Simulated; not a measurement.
# Ge8Rh2, a composed functional: a self-consistent calculation at fixed positions

Program: an electronic-structure code (development build), plane waves with its own PAW datasets. The cell is a known structure type with other elements put in, at an estimated volume. It was generated, and needn't be a real material.

## Input

Lengths are in Å, energies in eV and positions fractional. Keys for the starting density, mixing and convergence are left out.

```yaml
crystal:
  lattice:
    - [5.8196136, 0.0, 0.0]
    - [2.90980629, -5.16995848, 0.0]
    - [0.0, 0.0, -5.7716409]
  atoms:
    - { symbol: Ge, position: [0.45454, 0.75338, 0.9199] }
    - { symbol: Ge, position: [0.04546, 0.24662, 0.9199] }
    - { symbol: Ge, position: [0.70792, 0.24662, 0.5801] }
    - { symbol: Ge, position: [0.79208, 0.75338, 0.5801] }
    - { symbol: Ge, position: [0.54546, 0.24662, 0.0801] }
    - { symbol: Ge, position: [0.95454, 0.75338, 0.0801] }
    - { symbol: Ge, position: [0.29208, 0.75338, 0.4199] }
    - { symbol: Ge, position: [0.20792, 0.24662, 0.4199] }
    - { symbol: Rh, position: [0.25, 0.5, 0.75] }
    - { symbol: Rh, position: [0.75, 0.5, 0.25] }
kpoints:
  mp_grid: { grid: [4, 4, 3], shift: [0.0, 0.0, 0.0] }
magnetization:
  spin_polarized: false
scf:
  occupations: { method: gaussian, width: 0.2249 }
  lower_state_search: "off"
hamiltonian:
  pseudopotentials: { kind: paw }
  xc: { exchange: { pbe: 0.63, b88: 0.37 }, correlation: lda }
basis:
  ecutwfc: 420
```

## Result

- Free energy: -47593.6206 eV per cell, -4759.3621 eV per atom (its zero depends on the PAW datasets)
- Energy extrapolated to zero smearing: -47593.5710 eV per cell
- Valence electrons: 146
- k-points at the start of the run: 14
- Spin: not polarised

Electrons near each atom are the smooth valence density's integral over a sphere (radii in Å: Ge 1.40, Rh 1.40). The spheres may overlap, only waves up to 11 Å⁻¹ are summed, and the values aren't ionic charges.

| Atom | Electrons |
|---|---|
| Ge 1 | 12.98 |
| Ge 2 | 12.98 |
| Ge 3 | 12.98 |
| Ge 4 | 12.98 |
| Ge 5 | 12.98 |
| Ge 6 | 12.98 |
| Ge 7 | 12.98 |
| Ge 8 | 12.98 |
| Rh 9 | 16.75 |
| Rh 10 | 16.75 |

Long-wave Fourier components of the smooth valence density, as the integral over the cell of the density times exp(-iG·r), in electrons:

| h k l | d, Å | Re | Im |
|---|---|---|---|
| 0 1 0 | 5.170 | -26.8 | 0.00 |
| 1 0 1 | 3.810 | 11.1 | 0.00 |
| 1 0 -1 | 3.810 | -11.1 | 0.00 |
| 1 1 1 | 3.810 | -11.1 | 0.00 |
| 1 1 -1 | 3.810 | 11.1 | 0.00 |
| 2 1 0 | 2.910 | -18.7 | 0.00 |
| 0 0 2 | 2.886 | 19.5 | 0.00 |
| 1 2 1 | 2.638 | 31.4 | 0.00 |
| 1 2 -1 | 2.638 | -31.4 | 0.00 |
| 1 -1 1 | 2.638 | -31.4 | 0.00 |
| 1 -1 -1 | 2.638 | 31.4 | 0.00 |
| 0 2 0 | 2.585 | -51.8 | 0.00 |
| 2 0 0 | 2.536 | -19.1 | 0.00 |
| 2 2 0 | 2.536 | -19.1 | 0.00 |

This state isn't known to be the ground state.
